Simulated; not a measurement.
# Dy4O8Cr2, r2SCAN: a self-consistent calculation at fixed positions

Program: an electronic-structure code (development build), plane waves with its own PAW datasets. The cell is a known structure type with other elements put in, at an estimated volume. It was generated, and needn't be a real material.

## Input

Lengths are in Å, energies in eV and positions fractional. Keys for the starting density, mixing and convergence are left out.

```yaml
crystal:
  lattice:
    - [3.060151, 4.829317, 0.0]
    - [3.060151, -4.829317, 0.0]
    - [0.0, 0.0, -7.459836]
  atoms:
    - { symbol: Dy, position: [0.1882, 0.8118, 0.75] }
    - { symbol: Dy, position: [0.8118, 0.1882, 0.25] }
    - { symbol: O, position: [0.72758, 0.81244, 0.75] }
    - { symbol: O, position: [0.27242, 0.18756, 0.25] }
    - { symbol: O, position: [0.81244, 0.72758, 0.25] }
    - { symbol: O, position: [0.18756, 0.27242, 0.75] }
    - { symbol: O, position: [0.24929, 0.75071, 0.43598] }
    - { symbol: O, position: [0.75071, 0.24929, 0.93598] }
    - { symbol: O, position: [0.75071, 0.24929, 0.56402] }
    - { symbol: O, position: [0.24929, 0.75071, 0.06402] }
    - { symbol: Dy, position: [0.5, 0.5, 0.0] }
    - { symbol: Dy, position: [0.5, 0.5, 0.5] }
    - { symbol: Cr, position: [0.85361, 0.14639, 0.75] }
    - { symbol: Cr, position: [0.14639, 0.85361, 0.25] }
kpoints:
  mp_grid: { grid: [4, 4, 3], shift: [0.0, 0.0, 0.5] }
magnetization:
  spin_polarized: false
scf:
  occupations: { method: fermi_dirac }
hamiltonian:
  pseudopotentials: { kind: paw }
  xc: r2scan
basis:
  ecutwfc: 500
```

## Result

- Free energy: -53781.8403 eV per cell, -3841.5600 eV per atom (its zero depends on the PAW datasets)
- Energy extrapolated to zero smearing: -53781.0851 eV per cell
- Valence electrons: 156
- k-points at the start of the run: 26 (the crystal's symmetry wasn't imposed)
- Spin: not polarised

Electrons near each atom are the smooth valence density's integral over a sphere (radii in Å: Dy 1.40, O 0.95, Cr 1.40). The spheres may overlap, only waves up to 11 Å⁻¹ are summed, and the values aren't ionic charges.

| Atom | Electrons |
|---|---|
| Dy 1 | 17.81 |
| Dy 2 | 17.81 |
| O 3 | 5.75 |
| O 4 | 5.75 |
| O 5 | 5.75 |
| O 6 | 5.75 |
| O 7 | 5.75 |
| O 8 | 5.75 |
| O 9 | 5.75 |
| O 10 | 5.75 |
| Dy 11 | 17.81 |
| Dy 12 | 17.81 |
| Cr 13 | 16.02 |
| Cr 14 | 16.02 |

Long-wave Fourier components of the smooth valence density, as its integral over the cell times exp(-iG·r), in electrons:

| h k l | d, Å | Re | Im |
|---|---|---|---|
| 0 1 0 | 5.170 | -3.51 | 0.00 |
| 1 0 0 | 5.170 | -3.51 | 0.00 |
| 0 1 1 | 4.249 | -1.84 | 0.00 |
| 0 1 -1 | 4.249 | 1.84 | 0.00 |
| 1 0 1 | 4.249 | 1.83 | 0.00 |
| 1 0 -1 | 4.249 | -1.83 | 0.00 |
| 1 -1 1 | 4.054 | -10.5 | 0.00 |
| 1 -1 -1 | 4.054 | 10.5 | 0.00 |
| 0 0 2 | 3.730 | -27.0 | 0.00 |
| 1 1 0 | 3.060 | 71.0 | 0.00 |
| 0 1 2 | 3.025 | -48.9 | 0.00 |
| 0 1 -2 | 3.025 | -48.9 | 0.00 |
| 1 0 2 | 3.025 | -48.9 | 0.00 |
| 1 0 -2 | 3.025 | -48.9 | 0.00 |

This state isn't known to be the ground state.
